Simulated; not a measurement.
# As2CaZn2, PBE with spin-orbit coupling: a self-consistent calculation at fixed positions

Program: an electronic-structure code (development build), plane waves with its own PAW datasets. The cell is a known structure type with other elements put in, at an estimated volume, with no exact symmetry. It was generated, and needn't be a real material.

## Input

Lengths are in Å, energies in eV and positions fractional. Keys for the starting density, mixing and convergence are left out.

```yaml
crystal:
  lattice:
    - [4.18085321, 0.0132931, -0.01821266]
    - [-2.07891448, 3.69089186, -0.08978967]
    - [-0.03067501, -0.19233761, 6.86937096]
  atoms:
    - { symbol: As, position: [0.321969, 0.646643, 0.251685] }
    - { symbol: As, position: [0.673291, 0.341227, 0.739019] }
    - { symbol: Ca, position: [0.004004, 0.004286, 0.99453] }
    - { symbol: Zn, position: [0.312028, 0.640819, 0.632465] }
    - { symbol: Zn, position: [0.671351, 0.346529, 0.380743] }
kpoints:
  mp_grid: { grid: [5, 5, 3], shift: [0.5, 0.0, 0.5] }
magnetization:
  noncollinear: true
  spin_orbit: true
scf:
  occupations: { method: fermi_dirac, width: 0.0121 }
hamiltonian:
  pseudopotentials: { kind: paw_fr }
  xc: pbe
basis:
  ecutwfc: 420
```

## Result

- Free energy: -18170.7842 eV per cell, -3634.1568 eV per atom (its zero depends on the PAW datasets)
- Energy extrapolated to zero smearing: -18170.7842 eV per cell
- Valence electrons: 64
- k-points at the start of the run: 38
- Spin: spinor wavefunctions, with every site's spin moment under 0.01 μB

Electrons near each atom are the smooth valence density's integral over a sphere (radii in Å: As 1.40, Ca 1.40, Zn 1.40). The spheres may overlap, only waves up to 11 Å⁻¹ are summed, and the values aren't ionic charges.

| Atom | Electrons |
|---|---|
| As 1 | 14.22 |
| As 2 | 14.29 |
| Ca 3 | 8.45 |
| Zn 4 | 11.30 |
| Zn 5 | 11.30 |

Long-wave Fourier components of the smooth valence density, as its integral over the cell times exp(-iG·r), in electrons:

| h k l | d, Å | Re | Im |
|---|---|---|---|
| 0 0 1 | 6.862 | -7.97 | 0.87 |
| 0 1 0 | 3.693 | -17.8 | -1.13 |
| 1 0 0 | 3.648 | -11.6 | -0.72 |
| 1 -1 0 | 3.629 | -12.8 | 0.15 |
| 0 0 2 | 3.431 | -15.8 | -0.82 |
| 0 1 -1 | 3.329 | 6.40 | 0.91 |
| 1 0 -1 | 3.268 | 19.4 | -1.20 |
| 1 -1 1 | 3.234 | 19.7 | 0.48 |
| 1 -1 -1 | 3.183 | 4.35 | 1.67 |
| 0 1 1 | 3.180 | 20.9 | 1.23 |
| 1 0 1 | 3.176 | 3.88 | -0.59 |
| 0 1 -2 | 2.585 | 4.32 | -2.21 |
| 1 0 -2 | 2.543 | 25.3 | 1.11 |
| 1 -1 2 | 2.518 | 25.3 | -0.35 |

This state isn't known to be the ground state.
